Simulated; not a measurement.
# Ba2Zr2F12, r2SCAN: a self-consistent calculation at fixed positions

Program: an electronic-structure code (development build), plane waves with its own PAW datasets. The cell is strained, with displaced atoms. It was generated, and needn't be a real material.

## Input

Lengths are in Å, energies in eV and positions fractional. Keys for the starting density, mixing and convergence are left out.

```yaml
crystal:
  lattice:
    - [3.905584, 5.732208, 0.035194]
    - [3.940062, -5.755526, 0.0137]
    - [-0.035081, -0.01043, -5.70329]
  atoms:
    - { symbol: Ba, position: [0.248226, 0.753329, 0.548901] }
    - { symbol: Ba, position: [0.749935, 0.255428, 0.436338] }
    - { symbol: Zr, position: [0.262106, 0.254329, 0.000315] }
    - { symbol: Zr, position: [0.751303, 0.751167, 0.002928] }
    - { symbol: F, position: [0.438156, 0.5734, 0.849708] }
    - { symbol: F, position: [0.076388, 0.930178, 0.849063] }
    - { symbol: F, position: [0.567732, 0.433651, 0.142569] }
    - { symbol: F, position: [0.929753, 0.075825, 0.146377] }
    - { symbol: F, position: [0.67973, 0.923971, 0.749804] }
    - { symbol: F, position: [0.817991, 0.570088, 0.757004] }
    - { symbol: F, position: [0.935591, 0.673758, 0.251694] }
    - { symbol: F, position: [0.56997, 0.828207, 0.232679] }
    - { symbol: F, position: [0.328874, 0.069165, 0.245559] }
    - { symbol: F, position: [0.175917, 0.424366, 0.240645] }
    - { symbol: F, position: [0.077543, 0.331448, 0.762098] }
    - { symbol: F, position: [0.420074, 0.171445, 0.747564] }
kpoints:
  mp_grid: { grid: [3, 3, 3], shift: [0.0, 0.0, 0.5] }
magnetization:
  spin_polarized: false
scf:
  occupations: { method: methfessel_paxton, width: 0.0289 }
  lower_state_search: "off"
hamiltonian:
  pseudopotentials: { kind: paw }
  xc: r2scan
basis:
  ecutwfc: 500
```

## Result

- Free energy: -30067.4367 eV per cell, -1879.2148 eV per atom (its zero depends on the PAW datasets)
- Energy extrapolated to zero smearing: -30067.4367 eV per cell
- Valence electrons: 128
- k-points at the start of the run: 14
- Spin: not polarised

Electrons near each atom are the smooth valence density's integral over a sphere (radii in Å: Ba 1.40, Zr 1.40, F 0.96). The spheres may overlap, only waves up to 11 Å⁻¹ are summed, and the values aren't ionic charges.

| Atom | Electrons |
|---|---|
| Ba 1 | 7.30 |
| Ba 2 | 7.29 |
| Zr 3 | 10.05 |
| Zr 4 | 10.01 |
| F 5 | 6.77 |
| F 6 | 6.75 |
| F 7 | 6.78 |
| F 8 | 6.75 |
| F 9 | 6.75 |
| F 10 | 6.75 |
| F 11 | 6.75 |
| F 12 | 6.76 |
| F 13 | 6.75 |
| F 14 | 6.76 |
| F 15 | 6.75 |
| F 16 | 6.76 |

Long-wave Fourier components of the smooth valence density, as its integral over the cell times exp(-iG·r), in electrons:

| h k l | d, Å | Re | Im |
|---|---|---|---|
| 0 1 0 | 6.497 | -0.40 | 0.23 |
| 1 0 0 | 6.460 | -0.95 | -0.60 |
| 1 -1 0 | 5.744 | 20.3 | -0.83 |
| 0 0 1 | 5.703 | 23.2 | -0.40 |
| 0 1 -1 | 4.303 | 0.75 | -0.08 |
| 1 0 -1 | 4.302 | -1.74 | 0.44 |
| 0 1 1 | 4.269 | -1.99 | -0.40 |
| 1 0 1 | 4.250 | 0.03 | -0.03 |
| 1 -1 -1 | 4.055 | 33.6 | -0.64 |
| 1 -1 1 | 4.039 | 34.5 | 2.93 |
| 1 1 0 | 3.922 | -19.5 | -0.38 |
| 1 -2 0 | 3.449 | -0.88 | 0.08 |
| 2 -1 0 | 3.433 | -2.52 | 0.46 |
| 1 1 -1 | 3.251 | -8.06 | -0.12 |

This state isn't known to be the ground state.
